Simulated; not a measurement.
# Sr2F2Hf2As2, a composed functional: a self-consistent calculation at fixed positions

Program: an electronic-structure code (development build), plane waves with its own PAW datasets. The cell is a known structure type with other elements put in, at an estimated volume. It was generated, and needn't be a real material.

## Input

Lengths are in Å, energies in eV and positions fractional. Keys for the starting density, mixing and convergence are left out.

```yaml
crystal:
  lattice:
    - [4.23446, 0.0, 0.0]
    - [0.0, 4.23446, 0.0]
    - [0.0, 0.0, 9.464954]
  atoms:
    - { symbol: Sr, position: [0.25, 0.25, 0.3424] }
    - { symbol: Sr, position: [0.75, 0.75, 0.6576] }
    - { symbol: F, position: [0.25, 0.75, 0.5] }
    - { symbol: F, position: [0.75, 0.25, 0.5] }
    - { symbol: Hf, position: [0.25, 0.75, 0.0] }
    - { symbol: Hf, position: [0.75, 0.25, 0.0] }
    - { symbol: As, position: [0.75, 0.75, 0.1642] }
    - { symbol: As, position: [0.25, 0.25, 0.8358] }
kpoints:
  mp_grid: { grid: [3, 3, 1], shift: [0, 0, 0] }
magnetization:
  spin_polarized: false
scf:
  occupations: { method: fermi_dirac }
hamiltonian:
  pseudopotentials: { kind: paw }
  xc: { preset: r2scan0, exx: 0.096 }
basis:
  ecutwfc: 500
```

## Result

The hybrid ran on the mesh above. Its free energy and density were then corrected to a 4×4×2 mesh, by adding the change that an r2SCAN run showed between the two meshes.

- Free energy: -49931.8358 eV per cell, -6241.4795 eV per atom (its zero depends on the PAW datasets)
- Valence electrons: 116
- k-points at the start of the run: 3
- Spin: not polarised

Electrons near each atom are the smooth valence density's integral over a sphere (radii in Å: Sr 1.40, F 0.96, Hf 1.40, As 1.40). The spheres may overlap, only waves up to 11 Å⁻¹ are summed, and the values aren't ionic charges.

| Atom | Electrons |
|---|---|
| Sr 1 | 7.96 |
| Sr 2 | 7.96 |
| F 3 | 6.74 |
| F 4 | 6.74 |
| Hf 5 | 24.24 |
| Hf 6 | 24.24 |
| As 7 | 14.46 |
| As 8 | 14.46 |

Long-wave Fourier components of the smooth valence density, as its integral over the cell times exp(-iG·r), in electrons:

| h k l | d, Å | Re | Im |
|---|---|---|---|
| 0 0 1 | 9.465 | 40.7 | 0.00 |
| 0 0 2 | 4.732 | 38.9 | 0.00 |
| 0 1 1 | 3.865 | 10.1 | 0.00 |
| 0 1 -1 | 3.865 | -10.1 | 0.00 |
| 1 0 1 | 3.865 | 10.1 | 0.00 |
| 1 0 -1 | 3.865 | -10.1 | 0.00 |
| 0 1 2 | 3.156 | 27.3 | 0.00 |
| 0 1 -2 | 3.156 | -27.3 | 0.00 |
| 1 0 2 | 3.156 | 27.3 | 0.00 |
| 1 0 -2 | 3.156 | -27.3 | 0.00 |
| 0 0 3 | 3.155 | 13.3 | 0.00 |
| 1 1 0 | 2.994 | 16.2 | 0.00 |
| 1 -1 0 | 2.994 | -16.2 | 0.00 |
| 1 1 1 | 2.855 | 17.5 | 0.00 |

This state isn't known to be the ground state.
